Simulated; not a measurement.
# AgLi2Sb, PBEsol: a self-consistent calculation at fixed positions

Program: an electronic-structure code (development build), plane waves with its own PAW datasets. The cell is a known structure type with other elements put in, then strained and with its atoms displaced. It was generated, and needn't be a real material.

## Input

Lengths are in Å, energies in eV and positions fractional. Keys for the starting density, mixing and convergence are left out.

```yaml
crystal:
  lattice:
    - [-0.002413, 3.193, 3.193505]
    - [3.20697, -0.004137, 3.195229]
    - [3.21401, 3.201764, -0.011176]
  atoms:
    - { symbol: Ag, position: [0.741169, 0.752842, 0.771426] }
    - { symbol: Li, position: [0.482091, 0.494417, 0.491219] }
    - { symbol: Sb, position: [0.998542, 0.005294, 0.99238] }
    - { symbol: Li, position: [0.232787, 0.26198, 0.240703] }
kpoints:
  mp_grid: { grid: [5, 5, 5], shift: [0.0, 0.0, 0.5] }
magnetization:
  spin_polarized: false
scf:
  occupations: { method: fermi_dirac }
  lower_state_search: "off"
hamiltonian:
  pseudopotentials: { kind: paw }
  xc: pbesol
basis:
  ecutwfc: 420
```

## Result

- Free energy: -14338.1313 eV per cell, -3584.5328 eV per atom (its zero depends on the PAW datasets)
- Energy extrapolated to zero smearing: -14338.1301 eV per cell
- Valence electrons: 40
- k-points at the start of the run: 63
- Spin: not polarised

Electrons near each atom are the smooth valence density's integral over a sphere (radii in Å: Ag 1.40, Li 1.40, Sb 1.40). The spheres may overlap, only waves up to 11 Å⁻¹ are summed, and the values aren't ionic charges.

| Atom | Electrons |
|---|---|
| Ag 1 | 18.23 |
| Li 2 | 2.73 |
| Sb 3 | 13.30 |
| Li 4 | 2.82 |

Long-wave Fourier components of the smooth valence density, as the integral over the cell of the density times exp(-iG·r), in electrons:

| h k l | d, Å | Re | Im |
|---|---|---|---|
| 0 0 1 | 3.710 | 10.4 | 12.6 |
| 0 1 0 | 3.699 | 8.45 | 11.9 |
| 1 0 0 | 3.696 | 7.79 | 12.1 |
| 1 1 1 | 3.692 | 6.79 | -12.4 |
| 0 1 1 | 3.212 | -3.68 | 2.36 |
| 1 1 0 | 3.200 | -3.84 | -0.50 |
| 1 0 1 | 3.199 | -3.79 | 1.58 |
| 1 0 -1 | 2.270 | 19.4 | 1.76 |
| 1 1 2 | 2.268 | 19.2 | -1.12 |
| 0 1 -1 | 2.267 | 19.5 | 0.35 |
| 1 -1 0 | 2.265 | 19.5 | 1.41 |
| 1 2 1 | 2.264 | 19.4 | -0.78 |
| 2 1 1 | 2.258 | 19.4 | 0.62 |
| 0 1 2 | 1.938 | 1.81 | -6.02 |

This state isn't known to be the ground state.
